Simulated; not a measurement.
# Ba4As2, HSE06: a self-consistent calculation at fixed positions

Program: an electronic-structure code (development build), plane waves with its own PAW datasets. The cell is strained, with displaced atoms. It was generated, and needn't be a real material.

## Input

Lengths are in Å, energies in eV and positions fractional. Keys for the starting density, mixing and convergence are left out.

```yaml
crystal:
  lattice:
    - [0.000252, 5.211052, 0.000213]
    - [5.212524, 0.000252, -0.000534]
    - [2.607291, 2.605292, -8.819831]
  atoms:
    - { symbol: Ba, position: [0.533157, 0.993289, 0.995512] }
    - { symbol: Ba, position: [0.04148, 0.504575, 0.986288] }
    - { symbol: Ba, position: [0.349177, 0.318507, 0.342509] }
    - { symbol: Ba, position: [0.726547, 0.772553, 0.642355] }
    - { symbol: As, position: [0.141634, 0.123319, 0.710035] }
    - { symbol: As, position: [0.855563, 0.879552, 0.276648] }
kpoints:
  mp_grid: { grid: [2, 2, 1], shift: [0, 0, 0] }
magnetization:
  spin_polarized: false
scf:
  occupations: { method: fermi_dirac }
hamiltonian:
  pseudopotentials: { kind: paw }
  xc: hse06
basis:
  ecutwfc: 420
```

## Result

The hybrid ran on the mesh above. Its free energy and density were then corrected to a 4×4×2 mesh, by adding the change that a PBE run showed between the two meshes.

- Free energy: -33537.1294 eV per cell, -5589.5216 eV per atom (its zero depends on the PAW datasets)
- Valence electrons: 70
- k-points at the start of the run: 4
- Spin: not polarised

Electrons near each atom are the smooth valence density's integral over a sphere (radii in Å: Ba 1.40, As 1.40). The spheres may overlap, only waves up to 11 Å⁻¹ are summed, and the values aren't ionic charges.

| Atom | Electrons |
|---|---|
| Ba 1 | 7.39 |
| Ba 2 | 7.38 |
| Ba 3 | 7.33 |
| Ba 4 | 7.36 |
| As 5 | 13.99 |
| As 6 | 13.93 |

Long-wave Fourier components of the smooth valence density, as its integral over the cell times exp(-iG·r), in electrons:

| h k l | d, Å | Re | Im |
|---|---|---|---|
| 0 0 1 | 8.820 | 1.17 | 0.26 |
| 0 1 1 | 4.999 | 4.69 | 2.66 |
| 0 1 0 | 4.999 | 16.9 | 0.82 |
| 1 0 0 | 4.998 | 11.3 | 1.02 |
| 1 0 1 | 4.997 | 9.78 | 2.20 |
| 0 0 2 | 4.410 | -14.8 | -0.95 |
| 0 1 2 | 3.901 | -12.7 | -3.78 |
| 0 1 -1 | 3.900 | -11.3 | -1.28 |
| 1 0 -1 | 3.900 | -12.1 | -2.51 |
| 1 0 2 | 3.900 | -11.1 | -3.02 |
| 1 1 1 | 3.686 | 21.4 | -1.38 |
| 1 -1 0 | 3.685 | 23.0 | 3.01 |
| 1 1 2 | 3.401 | -16.8 | 1.07 |
| 1 -1 -1 | 3.401 | -18.4 | 2.53 |

This state isn't known to be the ground state.
